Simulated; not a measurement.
# Pb2Pd2O4, PBE: a self-consistent calculation at fixed positions

Program: an electronic-structure code (development build), plane waves with its own PAW datasets. The cell is strained, with displaced atoms. It was generated, and needn't be a real material.

## Input

Lengths are in Å, energies in eV and positions fractional. Keys for the starting density, mixing and convergence are left out.

```yaml
crystal:
  lattice:
    - [-0.085011, -0.03946, 4.705054]
    - [4.613727, -2.685756, 2.289368]
    - [4.7702, 2.809504, -2.461945]
  atoms:
    - { symbol: Pb, position: [0.034924, 0.761564, 0.278813] }
    - { symbol: Pb, position: [0.934561, 0.308814, 0.709602] }
    - { symbol: Pd, position: [0.559242, 0.976246, 0.569544] }
    - { symbol: Pd, position: [0.547281, 0.443842, 0.034426] }
    - { symbol: O, position: [0.030979, 0.362642, 0.385209] }
    - { symbol: O, position: [0.481017, 0.150252, 0.164113] }
    - { symbol: O, position: [0.021019, 0.610363, 0.657212] }
    - { symbol: O, position: [0.487538, 0.877182, 0.886677] }
kpoints:
  mp_grid: { grid: [5, 4, 4], shift: [0.0, 0.5, 0.0] }
magnetization:
  spin_polarized: false
scf:
  occupations: { method: fermi_dirac }
  lower_state_search: "off"
hamiltonian:
  pseudopotentials: { kind: paw }
  xc: pbe
basis:
  ecutwfc: 420
```

## Result

- Free energy: -40022.2463 eV per cell, -5002.7808 eV per atom (its zero depends on the PAW datasets)
- Energy extrapolated to zero smearing: -40022.2215 eV per cell
- Valence electrons: 88
- k-points at the start of the run: 40
- Spin: not polarised

Electrons near each atom are the smooth valence density's integral over a sphere (radii in Å: Pb 1.40, Pd 1.40, O 0.95). The spheres may overlap, only waves up to 11 Å⁻¹ are summed, and the values aren't ionic charges.

| Atom | Electrons |
|---|---|
| Pb 1 | 12.03 |
| Pb 2 | 12.34 |
| Pd 3 | 17.28 |
| Pd 4 | 17.44 |
| O 5 | 5.65 |
| O 6 | 5.64 |
| O 7 | 5.76 |
| O 8 | 5.57 |

Long-wave Fourier components of the smooth valence density, as the integral over the cell of the density times exp(-iG·r), in electrons:

| h k l | d, Å | Re | Im |
|---|---|---|---|
| 0 0 1 | 4.768 | -3.61 | 2.81 |
| 0 1 1 | 4.689 | -10.7 | -1.15 |
| 0 1 0 | 4.662 | -2.78 | -3.50 |
| 1 0 -1 | 4.266 | -10.7 | 0.74 |
| 1 1 0 | 4.144 | -10.7 | 3.94 |
| 1 1 -1 | 3.590 | 8.13 | 7.86 |
| 1 0 0 | 3.533 | -8.18 | 7.55 |
| 1 0 -2 | 2.914 | -35.5 | -6.81 |
| 1 -1 -1 | 2.836 | 34.8 | -1.13 |
| 1 1 1 | 2.808 | 33.2 | -9.64 |
| 1 2 0 | 2.791 | -32.5 | 1.00 |
| 0 1 2 | 2.743 | -6.56 | -4.03 |
| 0 1 -1 | 2.727 | -13.8 | -6.16 |
| 0 2 1 | 2.682 | -2.57 | 9.28 |

This state isn't known to be the ground state.
